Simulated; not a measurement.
# Sc6S6, PBE: a self-consistent calculation at fixed positions

Program: an electronic-structure code (development build), plane waves with its own PAW datasets. The cell is a slab in vacuum. It was generated, and needn't be a real material.

## Input

Lengths are in Å, energies in eV and positions fractional. Keys for the starting density, mixing and convergence are left out.

```yaml
crystal:
  lattice:
    - [5.060145, 0.0, 0.0]
    - [-0.018911, -3.582124, 0.0]
    - [0.0, 0.0, 26.14759591]
  atoms:
    - { symbol: Sc, position: [0.775116, 0.20003, 0.33204513] }
    - { symbol: Sc, position: [0.271245, 0.751644, 0.4090721] }
    - { symbol: Sc, position: [0.765927, 0.23848, 0.4665407] }
    - { symbol: Sc, position: [0.246218, 0.770115, 0.53932409] }
    - { symbol: Sc, position: [0.749631, 0.187363, 0.60396468] }
    - { symbol: Sc, position: [0.235832, 0.792637, 0.67492231] }
    - { symbol: S, position: [0.210148, 0.263858, 0.32507769] }
    - { symbol: S, position: [0.770499, 0.778024, 0.40027171] }
    - { symbol: S, position: [0.260252, 0.219213, 0.46657267] }
    - { symbol: S, position: [0.781291, 0.709639, 0.52497053] }
    - { symbol: S, position: [0.27437, 0.235848, 0.60073425] }
    - { symbol: S, position: [0.779582, 0.759082, 0.67099833] }
kpoints:
  mp_grid: { grid: [4, 5, 1], shift: [0.0, 0.0, 0.0] }
magnetization:
  spin_polarized: false
scf:
  occupations: { method: fermi_dirac, width: 0.1225 }
  lower_state_search: "off"
hamiltonian:
  pseudopotentials: { kind: paw }
  xc: pbe
efield:
  axis: 3
  dipole_correction: true
  amplitude: 0.187
basis:
  ecutwfc: 420
```

## Result

- Free energy: -18244.4003 eV per cell, -1520.3667 eV per atom (its zero depends on the PAW datasets)
- Energy extrapolated to zero smearing: -18244.2195 eV per cell
- Valence electrons: 102
- k-points at the start of the run: 11
- Spin: not polarised

Electrons near each atom are the smooth valence density's integral over a sphere (radii in Å: Sc 1.40, S 1.32). The spheres may overlap, only waves up to 11 Å⁻¹ are summed, and the values aren't ionic charges.

| Atom | Electrons |
|---|---|
| Sc 1 | 9.81 |
| Sc 2 | 9.93 |
| Sc 3 | 10.12 |
| Sc 4 | 9.99 |
| Sc 5 | 9.82 |
| Sc 6 | 9.64 |
| S 7 | 5.42 |
| S 8 | 5.68 |
| S 9 | 5.75 |
| S 10 | 5.70 |
| S 11 | 5.68 |
| S 12 | 5.53 |

Long-wave Fourier components of the smooth valence density, as its integral over the cell times exp(-iG·r), in electrons:

| h k l | d, Å | Re | Im |
|---|---|---|---|
| 0 0 1 | 26.148 | -76.1 | 0.96 |
| 0 0 2 | 13.074 | 22.2 | -0.39 |
| 0 0 3 | 8.716 | 14.8 | -1.45 |
| 0 0 4 | 6.537 | -14.8 | 2.93 |
| 0 0 5 | 5.229 | -3.39 | -3.04 |
| 1 0 0 | 5.060 | 4.59 | -0.07 |
| 1 0 1 | 4.968 | 2.01 | -0.96 |
| 1 0 -1 | 4.968 | -7.09 | 0.78 |
| 1 0 2 | 4.719 | -4.84 | 0.72 |
| 1 0 -2 | 4.719 | 2.38 | -0.85 |
| 1 0 3 | 4.376 | 0.46 | 1.30 |
| 1 0 -3 | 4.376 | 4.23 | 0.96 |
| 0 0 6 | 4.358 | 10.7 | 2.30 |
| 1 0 4 | 4.001 | 5.40 | -2.87 |

This state isn't known to be the ground state.
